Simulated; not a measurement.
# YRh3B, r2SCAN with spin-orbit coupling: a self-consistent calculation at fixed positions

Program: an electronic-structure code (development build), plane waves with its own PAW datasets. The cell matches entry 1511319 of the Crystallography Open Database, at 0.975 times its volume per atom.

## Input

Lengths are in Å, energies in eV and positions fractional. Keys for the starting density, mixing and convergence are left out.

```yaml
crystal:
  lattice:
    - [4.128907, 0.0, 0.0]
    - [0.0, 4.128907, 0.0]
    - [0.0, 0.0, 4.128907]
  atoms:
    - { symbol: "Y", position: [0.0, 0.0, 0.0], spin: 0.6, spin_axis: [0.0, 0.0, 1.0] }
    - { symbol: Rh, position: [0.0, 0.5, 0.5], spin: 0.34, spin_axis: [0.0, 0.0, 1.0] }
    - { symbol: Rh, position: [0.5, 0.0, 0.5], spin: -0.34, spin_axis: [0.0, 0.0, 1.0] }
    - { symbol: Rh, position: [0.5, 0.5, 0.0], spin: -0.34, spin_axis: [0.0, 0.0, 1.0] }
    - { symbol: B, position: [0.5, 0.5, 0.5], spin: 0.6, spin_axis: [0.0, 0.0, 1.0] }
kpoints:
  mp_grid: { grid: [4, 4, 4], shift: [0.5, 0.5, 0.5] }
magnetization:
  noncollinear: true
  spin_orbit: true
scf:
  occupations: { method: methfessel_paxton, width: 0.0192 }
hamiltonian:
  pseudopotentials: { kind: paw_fr }
  xc: r2scan
basis:
  ecutwfc: 500
```

## Result

- Free energy: -23240.9057 eV per cell, -4648.1811 eV per atom (its zero depends on the PAW datasets)
- Valence electrons: 65
- Spin: spinor wavefunctions
- Total spin moment of the cell: about (0.0, 0.0, -0.5) μB

Electrons near each atom are the smooth valence density's integral over a sphere (radii in Å: Y 1.40, Rh 1.40, B 1.15). The spheres may overlap, only waves up to 11 Å⁻¹ are summed, and the values aren't ionic charges. The spin moments are the program's own, under a smooth weight round each atom that overlaps its neighbours', so an atom can show some of a neighbour's spin and they needn't add up to the total.

| Atom | Electrons | Spin moment (x, y, z), μB |
|---|---|---|
| Y 1 | 9.03 | 0.00, 0.00, 0.02 |
| Rh 2 | 16.61 | 0.00, 0.00, -0.17 |
| Rh 3 | 16.61 | 0.00, 0.00, -0.17 |
| Rh 4 | 16.61 | 0.00, 0.00, -0.17 |
| B 5 | 3.56 | 0.00, 0.00, -0.02 |

Long-wave Fourier components of the smooth valence density, as its integral over the cell times exp(-iG·r), in electrons:

| h k l | d, Å | Re | Im |
|---|---|---|---|
| 0 0 1 | 4.129 | -8.03 | 0.00 |
| 0 1 0 | 4.129 | -8.03 | 0.00 |
| 1 0 0 | 4.129 | -8.03 | 0.00 |
| 0 1 1 | 2.920 | -4.15 | 0.00 |
| 0 1 -1 | 2.920 | -4.15 | 0.00 |
| 1 0 1 | 2.920 | -4.15 | 0.00 |
| 1 0 -1 | 2.920 | -4.15 | 0.00 |
| 1 1 0 | 2.920 | -4.15 | 0.00 |
| 1 -1 0 | 2.920 | -4.15 | 0.00 |
| 1 1 1 | 2.384 | 28.4 | 0.00 |
| 1 1 -1 | 2.384 | 28.4 | 0.00 |
| 1 -1 1 | 2.384 | 28.4 | 0.00 |
| 1 -1 -1 | 2.384 | 28.4 | 0.00 |
| 0 0 2 | 2.064 | 24.5 | 0.00 |

This state isn't known to be the ground state.
